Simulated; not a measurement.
# Rh6CaAs4, PBEsol: a self-consistent calculation at fixed positions

Program: an electronic-structure code (development build), plane waves with its own PAW datasets. The cell is a slab in vacuum. It was generated, and needn't be a real material.

## Input

Lengths are in Å, energies in eV and positions fractional. Keys for the starting density, mixing and convergence are left out.

```yaml
crystal:
  lattice:
    - [6.766065, 0.0, 0.0]
    - [-0.029465, 3.777705, 0.0]
    - [0.0, 0.0, 15.632595]
  atoms:
    - { symbol: Rh, position: [0.053127, 0.056012, 0.323114] }
    - { symbol: Rh, position: [0.350401, 0.042847, 0.086163] }
    - { symbol: Rh, position: [0.639339, 0.067616, 0.324823] }
    - { symbol: Ca, position: [0.855163, 0.01947, 0.114003] }
    - { symbol: As, position: [0.151554, 0.459951, 0.040939] }
    - { symbol: As, position: [0.876303, 0.55584, 0.268957] }
    - { symbol: As, position: [0.577365, 0.529789, 0.045026] }
    - { symbol: As, position: [0.354941, 0.036638, 0.242251] }
    - { symbol: Rh, position: [0.563773, 0.530211, 0.191845] }
    - { symbol: Rh, position: [0.352832, 0.581215, 0.346321] }
    - { symbol: Rh, position: [0.151925, 0.527519, 0.190095] }
kpoints:
  mp_grid: { grid: [3, 5, 1], shift: [0.0, 0.5, 0.0] }
magnetization:
  spin_polarized: false
scf:
  occupations: { method: fermi_dirac }
  lower_state_search: "off"
hamiltonian:
  pseudopotentials: { kind: paw }
  xc: pbesol
basis:
  ecutwfc: 420
```

## Result

- Free energy: -59078.6896 eV per cell, -5370.7900 eV per atom (its zero depends on the PAW datasets)
- Energy extrapolated to zero smearing: -59078.5630 eV per cell
- Valence electrons: 172
- k-points at the start of the run: 8
- Spin: not polarised

Electrons near each atom are the smooth valence density's integral over a sphere (radii in Å: Rh 1.40, Ca 1.40, As 1.40). The spheres may overlap, only waves up to 11 Å⁻¹ are summed, and the values aren't ionic charges.

| Atom | Electrons |
|---|---|
| Rh 1 | 16.42 |
| Rh 2 | 16.65 |
| Rh 3 | 16.30 |
| Ca 4 | 8.62 |
| As 5 | 14.44 |
| As 6 | 14.72 |
| As 7 | 14.30 |
| As 8 | 15.01 |
| Rh 9 | 16.67 |
| Rh 10 | 16.27 |
| Rh 11 | 16.79 |

Long-wave Fourier components of the smooth valence density, as its integral over the cell times exp(-iG·r), in electrons:

| h k l | d, Å | Re | Im |
|---|---|---|---|
| 0 0 1 | 15.633 | 36.6 | -127 |
| 0 0 2 | 7.816 | -42.6 | -16.5 |
| 1 0 0 | 6.766 | -16.4 | -23.6 |
| 1 0 1 | 6.209 | -21.9 | -0.88 |
| 1 0 -1 | 6.209 | 6.43 | -19.7 |
| 0 0 3 | 5.211 | 31.7 | -0.45 |
| 1 0 2 | 5.116 | -11.3 | 3.89 |
| 1 0 -2 | 5.116 | 4.34 | -8.95 |
| 1 0 3 | 4.128 | -8.11 | 7.69 |
| 1 0 -3 | 4.128 | 8.19 | -9.51 |
| 0 0 4 | 3.908 | 4.18 | -43.5 |
| 0 1 0 | 3.778 | -15.7 | -2.39 |
| 0 1 1 | 3.672 | -17.6 | 3.85 |
| 0 1 -1 | 3.672 | -17.0 | -8.51 |

This state isn't known to be the ground state.
